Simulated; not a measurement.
# Sb2IrMnTeYb, a composed functional: a self-consistent calculation at fixed positions

Program: an electronic-structure code (development build), plane waves with its own PAW datasets. The cell is a stack of two films. It was generated, and needn't be a real material.

## Input

Lengths are in Å, energies in eV and positions fractional. Keys for the starting density, mixing and convergence are left out.

```yaml
crystal:
  lattice:
    - [4.124525, 0.090194, -0.01028]
    - [0.134396, 6.176092, -0.014152]
    - [-0.015873, -0.014665, 6.41079]
  atoms:
    - { symbol: Sb, position: [0.269065, 0.184686, 0.176379], spin: 0.0 }
    - { symbol: Ir, position: [0.798653, 0.427228, 0.188694], spin: 1.0 }
    - { symbol: Mn, position: [0.279204, 0.655111, 0.19376], spin: 4.5 }
    - { symbol: Te, position: [0.849432, 0.542206, 0.498229], spin: 0.0 }
    - { symbol: Yb, position: [0.86186, 0.845864, 0.847829], spin: 1.0 }
    - { symbol: Sb, position: [0.307908, 0.142266, 0.650433], spin: 0.0 }
kpoints:
  mp_grid: { grid: [5, 3, 3], shift: [0.5, 0.0, 0.0] }
magnetization:
  spin_polarized: true
scf:
  occupations: { method: fermi_dirac }
hamiltonian:
  pseudopotentials: { kind: paw }
  xc: { exchange: pbe, correlation: vwn5 }
basis:
  ecutwfc: 420
```

## Result

- Free energy: -49952.4962 eV per cell, -8325.4160 eV per atom (its zero depends on the PAW datasets)
- Energy extrapolated to zero smearing: -49952.4007 eV per cell
- Valence electrons: 102
- k-points at the start of the run: 23
- Spin: collinear
- Total spin moment of the cell: about 3.8 μB

Electrons near each atom are the smooth valence density's integral over a sphere (radii in Å: Sb 1.40, Ir 1.40, Mn 1.40, Te 1.40, Yb 1.40). The spheres may overlap, only waves up to 11 Å⁻¹ are summed, and the values aren't ionic charges. The spin moments are the program's own, from other spheres that don't overlap.

| Atom | Electrons | Spin moment, μB |
|---|---|---|
| Sb 1 | 13.32 | -0.02 |
| Ir 2 | 16.71 | 0.07 |
| Mn 3 | 14.33 | 3.48 |
| Te 4 | 14.72 | -0.01 |
| Yb 5 | 22.08 | 0.02 |
| Sb 6 | 13.12 | -0.01 |

Long-wave Fourier components of the smooth valence density, as its integral over the cell times exp(-iG·r), in electrons:

| h k l | d, Å | Re | Im |
|---|---|---|---|
| 0 0 1 | 6.411 | 7.03 | -10.3 |
| 0 1 0 | 6.172 | -8.83 | 3.94 |
| 0 1 -1 | 4.456 | 20.2 | -20.6 |
| 0 1 1 | 4.436 | -1.94 | 36.6 |
| 1 0 0 | 4.122 | 15.6 | 3.08 |
| 1 1 0 | 3.499 | -19.9 | -2.16 |
| 1 0 -1 | 3.474 | 15.2 | -5.75 |
| 1 0 1 | 3.459 | -10.0 | 6.72 |
| 1 -1 0 | 3.361 | 11.5 | -25.0 |
| 0 0 2 | 3.205 | -20.4 | -14.7 |
| 0 2 0 | 3.086 | -3.32 | -6.55 |
| 1 1 -1 | 3.080 | 28.7 | 26.6 |
| 1 1 1 | 3.063 | -8.71 | 0.26 |
| 1 -1 -1 | 2.978 | 4.77 | -13.4 |

This state isn't known to be the ground state.
